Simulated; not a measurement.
# KSi3Se7, r2SCAN: a self-consistent calculation at fixed positions

Program: an electronic-structure code (development build), plane waves with its own PAW datasets. The cell is a known structure type with other elements put in, at an estimated volume, with no exact symmetry. It was generated, and needn't be a real material.

## Input

Lengths are in Å, energies in eV and positions fractional. Keys for the starting density, mixing and convergence are left out.

```yaml
crystal:
  lattice:
    - [-0.12042007, 5.20940207, 0.03913013]
    - [5.54170668, -2.70173733, 4.18569657]
    - [5.72535894, 2.44344739, -4.58311239]
  atoms:
    - { symbol: K, position: [0.991676, 0.995423, 0.99773] }
    - { symbol: Si, position: [0.394948, 0.626079, 0.845926] }
    - { symbol: Si, position: [0.380879, 0.130495, 0.390465] }
    - { symbol: Si, position: [0.094441, 0.593716, 0.412216] }
    - { symbol: Se, position: [0.705178, 0.804704, 0.389406] }
    - { symbol: Se, position: [0.701533, 0.604191, 0.200122] }
    - { symbol: Se, position: [0.038572, 0.271984, 0.191134] }
    - { symbol: Se, position: [0.050476, 0.814241, 0.723845] }
    - { symbol: Se, position: [0.486373, 0.293051, 0.719185] }
    - { symbol: Se, position: [0.080718, 0.290216, 0.710581] }
    - { symbol: Se, position: [0.434181, 0.940229, 0.058592] }
kpoints:
  mp_grid: { grid: [4, 3, 3], shift: [0.5, 0.0, 0.5] }
magnetization:
  spin_polarized: false
scf:
  occupations: { method: fermi_dirac }
  lower_state_search: "off"
hamiltonian:
  pseudopotentials: { kind: paw }
  xc: r2scan
basis:
  ecutwfc: 500
```

## Result

- Free energy: -41799.7630 eV per cell, -3799.9785 eV per atom (its zero depends on the PAW datasets)
- Energy extrapolated to zero smearing: -41799.6444 eV per cell
- Valence electrons: 133
- k-points at the start of the run: 18
- Spin: not polarised

Electrons near each atom are the smooth valence density's integral over a sphere (radii in Å: K 1.40, Si 1.40, Se 1.40). The spheres may overlap, only waves up to 11 Å⁻¹ are summed, and the values aren't ionic charges.

| Atom | Electrons |
|---|---|
| K 1 | 8.37 |
| Si 2 | 2.56 |
| Si 3 | 2.55 |
| Si 4 | 2.60 |
| Se 5 | 15.08 |
| Se 6 | 15.06 |
| Se 7 | 14.81 |
| Se 8 | 14.84 |
| Se 9 | 15.20 |
| Se 10 | 15.20 |
| Se 11 | 14.92 |

Long-wave Fourier components of the smooth valence density, as its integral over the cell times exp(-iG·r), in electrons:

| h k l | d, Å | Re | Im |
|---|---|---|---|
| 0 0 1 | 7.169 | 8.21 | -0.15 |
| 0 1 0 | 6.703 | 8.43 | 0.57 |
| 0 1 1 | 5.619 | 29.2 | -0.79 |
| 1 -1 0 | 4.807 | 24.0 | 0.18 |
| 1 0 1 | 4.644 | 24.4 | 0.21 |
| 1 0 0 | 4.503 | 9.39 | 1.51 |
| 1 -1 1 | 4.455 | 9.59 | -2.99 |
| 0 1 -1 | 4.396 | -5.12 | -4.21 |
| 1 -1 -1 | 3.650 | -28.4 | 3.12 |
| 0 0 2 | 3.585 | -34.2 | -21.4 |
| 0 1 2 | 3.536 | 6.20 | 21.8 |
| 1 -2 0 | 3.497 | -29.2 | -3.57 |
| 1 0 2 | 3.485 | -28.4 | -5.47 |
| 1 1 1 | 3.393 | -27.6 | 4.50 |

This state isn't known to be the ground state.
